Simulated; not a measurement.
# Rh4Ti4As3, PBE: a self-consistent calculation at fixed positions

Program: an electronic-structure code (development build), plane waves with its own PAW datasets. The cell is a crystal's, with a point defect. It was generated, and needn't be a real material.

## Input

Lengths are in Å, energies in eV and positions fractional. Keys for the starting density, mixing and convergence are left out.

```yaml
crystal:
  lattice:
    - [6.469036, -0.033586, 0.016792]
    - [-0.020234, 3.907908, -0.006525]
    - [0.019586, -0.012632, 7.549808]
  atoms:
    - { symbol: Rh, position: [0.875714, 0.268596, 0.070007] }
    - { symbol: Rh, position: [0.615643, 0.753874, 0.58916] }
    - { symbol: Rh, position: [0.350318, 0.240929, 0.442732] }
    - { symbol: Rh, position: [0.073465, 0.703789, 0.930214] }
    - { symbol: Ti, position: [0.969422, 0.194123, 0.685981] }
    - { symbol: Ti, position: [0.545809, 0.773498, 0.212666] }
    - { symbol: Ti, position: [0.446061, 0.234068, 0.849477] }
    - { symbol: Ti, position: [0.038997, 0.732131, 0.29015] }
    - { symbol: As, position: [0.192103, 0.23757, 0.152421] }
    - { symbol: As, position: [0.219895, 0.697184, 0.598081] }
    - { symbol: As, position: [0.732805, 0.154114, 0.400764] }
kpoints:
  mp_grid: { grid: [3, 5, 3], shift: [0.0, 0.5, 0.5] }
magnetization:
  spin_polarized: false
scf:
  occupations: { method: gaussian, width: 0.0207 }
  lower_state_search: "off"
hamiltonian:
  pseudopotentials: { kind: paw }
  xc: pbe
basis:
  ecutwfc: 420
```

## Result

- Free energy: -50181.2127 eV per cell, -4561.9284 eV per atom (its zero depends on the PAW datasets)
- Energy extrapolated to zero smearing: -50181.2104 eV per cell
- Valence electrons: 161
- k-points at the start of the run: 23
- Spin: not polarised

Electrons near each atom are the smooth valence density's integral over a sphere (radii in Å: Rh 1.40, Ti 1.40, As 1.40). The spheres may overlap, only waves up to 11 Å⁻¹ are summed, and the values aren't ionic charges.

| Atom | Electrons |
|---|---|
| Rh 1 | 16.63 |
| Rh 2 | 16.38 |
| Rh 3 | 16.60 |
| Rh 4 | 16.38 |
| Ti 5 | 10.79 |
| Ti 6 | 10.74 |
| Ti 7 | 10.48 |
| Ti 8 | 11.14 |
| As 9 | 14.89 |
| As 10 | 14.53 |
| As 11 | 14.61 |

Long-wave Fourier components of the smooth valence density, as its integral over the cell times exp(-iG·r), in electrons:

| h k l | d, Å | Re | Im |
|---|---|---|---|
| 0 0 1 | 7.550 | -12.3 | -11.0 |
| 1 0 0 | 6.469 | 10.6 | -11.7 |
| 1 0 1 | 4.925 | 29.6 | -4.00 |
| 1 0 -1 | 4.900 | 21.6 | -0.35 |
| 0 1 0 | 3.908 | 3.82 | -10.1 |
| 0 0 2 | 3.775 | 10.9 | -11.6 |
| 0 1 -1 | 3.475 | 4.68 | -4.18 |
| 0 1 1 | 3.466 | -18.7 | -13.0 |
| 1 -1 0 | 3.360 | -8.83 | 10.5 |
| 1 1 0 | 3.330 | -2.55 | 9.02 |
| 1 0 2 | 3.268 | -1.68 | -6.16 |
| 1 0 -2 | 3.253 | -0.36 | 8.01 |
| 2 0 0 | 3.234 | 3.16 | -11.6 |
| 1 -1 1 | 3.076 | -2.54 | -12.1 |

This state isn't known to be the ground state.
